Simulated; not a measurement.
# Sn2H8F2I2Bi2, r2SCAN: a self-consistent calculation at fixed positions

Program: an electronic-structure code (development build), plane waves with its own PAW datasets. The cell is a stack of two films. It was generated, and needn't be a real material.

## Input

Lengths are in Å, energies in eV and positions fractional. Keys for the starting density, mixing and convergence are left out.

```yaml
crystal:
  lattice:
    - [7.981909, -0.06463, 0.016105]
    - [1.191972, 4.205325, -0.053259]
    - [0.021939, -0.142623, 10.27695]
  atoms:
    - { symbol: Sn, position: [0.083144, 0.838025, 0.337616] }
    - { symbol: Sn, position: [0.609915, 0.204414, 0.108647] }
    - { symbol: H, position: [0.135033, 0.988535, 0.208492] }
    - { symbol: H, position: [0.038107, 0.60851, 0.022582] }
    - { symbol: H, position: [0.533461, 0.013972, 0.249195] }
    - { symbol: H, position: [0.634412, 0.473426, 0.449685] }
    - { symbol: H, position: [0.922047, 0.718596, 0.29254] }
    - { symbol: H, position: [0.264207, 0.508462, 0.394414] }
    - { symbol: H, position: [0.756519, 0.341119, 0.159952] }
    - { symbol: H, position: [0.405822, 0.542129, 0.079042] }
    - { symbol: F, position: [0.796121, 0.52338, 0.621903] }
    - { symbol: F, position: [0.567431, 0.165742, 0.887901] }
    - { symbol: I, position: [0.20382, 0.324206, 0.515975] }
    - { symbol: I, position: [0.960007, 0.954823, 0.780028] }
    - { symbol: Bi, position: [0.338623, 0.769942, 0.686378] }
    - { symbol: Bi, position: [0.115866, 0.360241, 0.942387] }
kpoints:
  mp_grid: { grid: [3, 4, 2], shift: [0.0, 0.0, 0.5] }
magnetization:
  spin_polarized: false
scf:
  occupations: { method: cold, width: 0.1939 }
  lower_state_search: "off"
hamiltonian:
  pseudopotentials: { kind: paw }
  xc: r2scan
basis:
  ecutwfc: 500
```

## Result

- Free energy: -53686.0676 eV per cell, -3355.3792 eV per atom (its zero depends on the PAW datasets)
- Energy extrapolated to zero smearing: -53686.0637 eV per cell
- Valence electrons: 114
- k-points at the start of the run: 12
- Spin: not polarised

Electrons near each atom are the smooth valence density's integral over a sphere (radii in Å: Sn 1.40, H 0.66, F 0.96, I 1.40, Bi 1.40). The spheres may overlap, only waves up to 11 Å⁻¹ are summed, and the values aren't ionic charges.

| Atom | Electrons |
|---|---|
| Sn 1 | 12.64 |
| Sn 2 | 12.30 |
| H 3 | 0.72 |
| H 4 | 0.99 |
| H 5 | 0.57 |
| H 6 | 0.44 |
| H 7 | 0.72 |
| H 8 | 0.74 |
| H 9 | 0.74 |
| H 10 | 0.60 |
| F 11 | 6.57 |
| F 12 | 6.62 |
| I 13 | 15.20 |
| I 14 | 14.98 |
| Bi 15 | 12.65 |
| Bi 16 | 13.16 |

Long-wave Fourier components of the smooth valence density, as its integral over the cell times exp(-iG·r), in electrons:

| h k l | d, Å | Re | Im |
|---|---|---|---|
| 0 0 1 | 10.274 | -1.25 | 19.9 |
| 1 0 0 | 7.697 | 19.1 | -19.9 |
| 1 0 1 | 6.194 | -4.07 | 22.7 |
| 1 0 -1 | 6.127 | -12.0 | 10.8 |
| 0 0 2 | 5.137 | -0.76 | 0.37 |
| 1 0 2 | 4.295 | 4.31 | 11.1 |
| 1 0 -2 | 4.251 | -14.5 | -31.1 |
| 0 1 0 | 4.214 | 4.32 | -10.2 |
| 1 1 0 | 4.194 | 6.93 | 16.2 |
| 0 1 -1 | 3.936 | 11.6 | -17.2 |
| 1 1 -1 | 3.911 | -8.22 | 13.4 |
| 0 1 1 | 3.862 | 3.40 | -14.0 |
| 1 1 1 | 3.855 | 11.6 | 13.5 |
| 2 0 0 | 3.848 | 3.24 | -21.6 |

This state isn't known to be the ground state.
